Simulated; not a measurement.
# CaMg2Sb2, PBE: a self-consistent calculation at fixed positions

Program: an electronic-structure code (development build), plane waves with its own PAW datasets. The cell is strained, with displaced atoms. It was generated, and needn't be a real material.

## Input

Lengths are in Å, energies in eV and positions fractional. Keys for the starting density, mixing and convergence are left out.

```yaml
crystal:
  lattice:
    - [4.516193, -0.02519, -0.044723]
    - [-2.279912, 4.044083, 0.033436]
    - [-0.072746, 0.020801, 7.739327]
  atoms:
    - { symbol: Ca, position: [0.018433, 0.045978, 0.031247] }
    - { symbol: Mg, position: [0.413519, 0.681505, 0.632914] }
    - { symbol: Mg, position: [0.674946, 0.32572, 0.418498] }
    - { symbol: Sb, position: [0.361651, 0.718683, 0.249103] }
    - { symbol: Sb, position: [0.722925, 0.298262, 0.738515] }
kpoints:
  mp_grid: { grid: [5, 5, 3], shift: [0.5, 0.0, 0.5] }
magnetization:
  spin_polarized: false
scf:
  occupations: { method: fermi_dirac }
  lower_state_search: "off"
hamiltonian:
  pseudopotentials: { kind: paw }
  xc: pbe
basis:
  ecutwfc: 420
```

## Result

- Free energy: -18636.2336 eV per cell, -3727.2467 eV per atom (its zero depends on the PAW datasets)
- Energy extrapolated to zero smearing: -18636.2335 eV per cell
- Valence electrons: 60
- k-points at the start of the run: 38
- Spin: not polarised

Electrons near each atom are the smooth valence density's integral over a sphere (radii in Å: Ca 1.40, Mg 1.40, Sb 1.40). The spheres may overlap, only waves up to 11 Å⁻¹ are summed, and the values aren't ionic charges.

| Atom | Electrons |
|---|---|
| Ca 1 | 8.39 |
| Mg 2 | 9.00 |
| Mg 3 | 9.05 |
| Sb 4 | 13.27 |
| Sb 5 | 13.38 |

Long-wave Fourier components of the smooth valence density, as the integral over the cell of the density times exp(-iG·r), in electrons:

| h k l | d, Å | Re | Im |
|---|---|---|---|
| 0 0 1 | 7.738 | -6.54 | 0.54 |
| 0 1 0 | 4.031 | -5.82 | -1.53 |
| 1 -1 0 | 3.958 | -15.4 | 6.18 |
| 1 0 0 | 3.921 | -12.4 | 4.59 |
| 0 0 2 | 3.869 | -12.0 | -5.40 |
| 0 1 1 | 3.583 | 22.4 | -2.66 |
| 0 1 -1 | 3.567 | 0.31 | 3.14 |
| 1 -1 -1 | 3.552 | 6.97 | 4.19 |
| 1 0 -1 | 3.518 | 25.1 | -5.19 |
| 1 -1 1 | 3.496 | 15.2 | -0.61 |
| 1 0 1 | 3.478 | 1.97 | -4.24 |
| 0 1 2 | 2.799 | 17.1 | -6.85 |
| 1 -1 -2 | 2.794 | 3.96 | -1.99 |
| 0 1 -2 | 2.784 | -2.37 | -4.10 |

This state isn't known to be the ground state.
